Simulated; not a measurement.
# As3Sn4LiAuAg2, a composed functional: a self-consistent calculation at fixed positions

Program: an electronic-structure code (development build), plane waves with its own PAW datasets. The cell is a stack of two films. It was generated, and needn't be a real material.

## Input

Lengths are in Å, energies in eV and positions fractional. Keys for the starting density, mixing and convergence are left out.

```yaml
crystal:
  lattice:
    - [4.210524, 0.131065, -0.041769]
    - [-1.991753, 3.669912, -0.095095]
    - [-0.146978, -0.471242, 14.771853]
  atoms:
    - { symbol: As, position: [0.62301, 0.216155, 0.357901] }
    - { symbol: Sn, position: [0.581384, 0.182716, 0.654675] }
    - { symbol: Sn, position: [0.635163, 0.268477, 0.045573] }
    - { symbol: Sn, position: [0.922451, 0.955885, 0.247666] }
    - { symbol: Sn, position: [0.23322, 0.569146, 0.455046] }
    - { symbol: As, position: [0.913763, 0.912878, 0.55658] }
    - { symbol: As, position: [0.226349, 0.55656, 0.141205] }
    - { symbol: Li, position: [0.116926, 0.469696, 0.730999] }
    - { symbol: Au, position: [0.766559, 0.843549, 0.887325] }
    - { symbol: Ag, position: [0.067547, 0.481208, 0.951718] }
    - { symbol: Ag, position: [0.411193, 0.213009, 0.815878] }
kpoints:
  mp_grid: { grid: [5, 5, 2], shift: [0.5, 0.5, 0.0] }
magnetization:
  spin_polarized: false
scf:
  occupations: { method: fermi_dirac }
  lower_state_search: "off"
hamiltonian:
  pseudopotentials: { kind: paw }
  xc: { exchange: { rpbe: 0.24, slater: 0.76 }, correlation: pbesol }
basis:
  ecutwfc: 420
```

## Result

- Free energy: -65850.5770 eV per cell, -5986.4161 eV per atom (its zero depends on the PAW datasets)
- Energy extrapolated to zero smearing: -65850.5137 eV per cell
- Valence electrons: 161
- k-points at the start of the run: 26
- Spin: not polarised

Electrons near each atom are the smooth valence density's integral over a sphere (radii in Å: As 1.40, Sn 1.40, Li 1.40, Au 1.40, Ag 1.40). The spheres may overlap, only waves up to 11 Å⁻¹ are summed, and the values aren't ionic charges.

| Atom | Electrons |
|---|---|
| As 1 | 14.04 |
| Sn 2 | 12.40 |
| Sn 3 | 12.56 |
| Sn 4 | 12.20 |
| Sn 5 | 12.21 |
| As 6 | 14.01 |
| As 7 | 14.03 |
| Li 8 | 3.06 |
| Au 9 | 18.02 |
| Ag 10 | 18.57 |
| Ag 11 | 18.29 |

Long-wave Fourier components of the smooth valence density, as its integral over the cell times exp(-iG·r), in electrons:

| h k l | d, Å | Re | Im |
|---|---|---|---|
| 0 0 1 | 14.748 | 17.9 | 9.88 |
| 0 0 2 | 7.374 | 11.4 | 18.4 |
| 0 0 3 | 4.916 | -8.61 | 15.0 |
| 1 0 0 | 3.760 | 1.96 | 8.26 |
| 0 1 0 | 3.725 | -0.60 | -17.5 |
| 0 0 4 | 3.687 | -15.8 | -0.22 |
| 1 0 -1 | 3.685 | 6.74 | 7.75 |
| 0 1 -1 | 3.666 | -25.1 | -10.8 |
| 1 0 1 | 3.604 | 0.02 | -12.3 |
| 1 -1 0 | 3.570 | -9.80 | 2.67 |
| 0 1 1 | 3.559 | -11.3 | 5.52 |
| 1 -1 1 | 3.482 | 8.18 | 15.0 |
| 1 -1 -1 | 3.458 | -19.2 | -5.03 |
| 1 0 -2 | 3.415 | 22.2 | 5.57 |

This state isn't known to be the ground state.
